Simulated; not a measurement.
# Ga4Ca, PBE with spin-orbit coupling: a self-consistent calculation at fixed positions

Program: an electronic-structure code (development build), plane waves with its own PAW datasets. The cell is a known structure type with other elements put in, at an estimated volume. It was generated, and needn't be a real material.

## Input

Lengths are in Å, energies in eV and positions fractional. Keys for the starting density, mixing and convergence are left out.

```yaml
crystal:
  lattice:
    - [0.0, 4.377523, 0.0]
    - [4.377523, 0.0, 0.0]
    - [2.188761, 2.188761, -5.188709]
  atoms:
    - { symbol: Ga, position: [0.75, 0.25, 0.5] }
    - { symbol: Ga, position: [0.25, 0.75, 0.5] }
    - { symbol: Ga, position: [0.377, 0.377, 0.246] }
    - { symbol: Ga, position: [0.623, 0.623, 0.754] }
    - { symbol: Ca, position: [0.0, 0.0, 0.0] }
kpoints:
  mp_grid: { grid: [5, 5, 4], shift: [0.0, 0.0, 0.0] }
magnetization:
  noncollinear: true
  spin_orbit: true
scf:
  occupations: { method: gaussian, width: 0.0657 }
hamiltonian:
  pseudopotentials: { kind: paw_fr }
  xc: pbe
basis:
  ecutwfc: 420
```

## Result

- Free energy: -16951.0408 eV per cell, -3390.2082 eV per atom (its zero depends on the PAW datasets)
- Energy extrapolated to zero smearing: -16951.0386 eV per cell
- Valence electrons: 62
- k-points at the start of the run: 33
- Spin: spinor wavefunctions, with every site's spin moment under 0.01 μB

Electrons near each atom are the smooth valence density's integral over a sphere (radii in Å: Ga 1.40, Ca 1.40). The spheres may overlap, only waves up to 11 Å⁻¹ are summed, and the values aren't ionic charges.

| Atom | Electrons |
|---|---|
| Ga 1 | 12.16 |
| Ga 2 | 12.16 |
| Ga 3 | 12.19 |
| Ga 4 | 12.19 |
| Ca 5 | 8.37 |

Long-wave Fourier components of the smooth valence density, as its integral over the cell times exp(-iG·r), in electrons:

| h k l | d, Å | Re | Im |
|---|---|---|---|
| 0 0 1 | 5.189 | -14.2 | 0.00 |
| 0 1 0 | 4.033 | -8.10 | 0.00 |
| 1 0 0 | 4.033 | -8.10 | 0.00 |
| 1 0 1 | 4.033 | -8.10 | 0.00 |
| 0 1 1 | 4.033 | -8.10 | 0.00 |
| 1 -1 0 | 3.095 | 5.65 | 0.00 |
| 1 1 1 | 3.095 | 5.65 | 0.00 |
| 0 1 2 | 2.714 | 16.8 | 0.00 |
| 0 1 -1 | 2.714 | 16.8 | 0.00 |
| 1 0 2 | 2.714 | 16.8 | 0.00 |
| 1 0 -1 | 2.714 | 16.8 | 0.00 |
| 1 1 2 | 2.658 | 22.3 | 0.00 |
| 1 -1 1 | 2.658 | 22.3 | 0.00 |
| 1 -1 -1 | 2.658 | 22.3 | 0.00 |

This state isn't known to be the ground state.
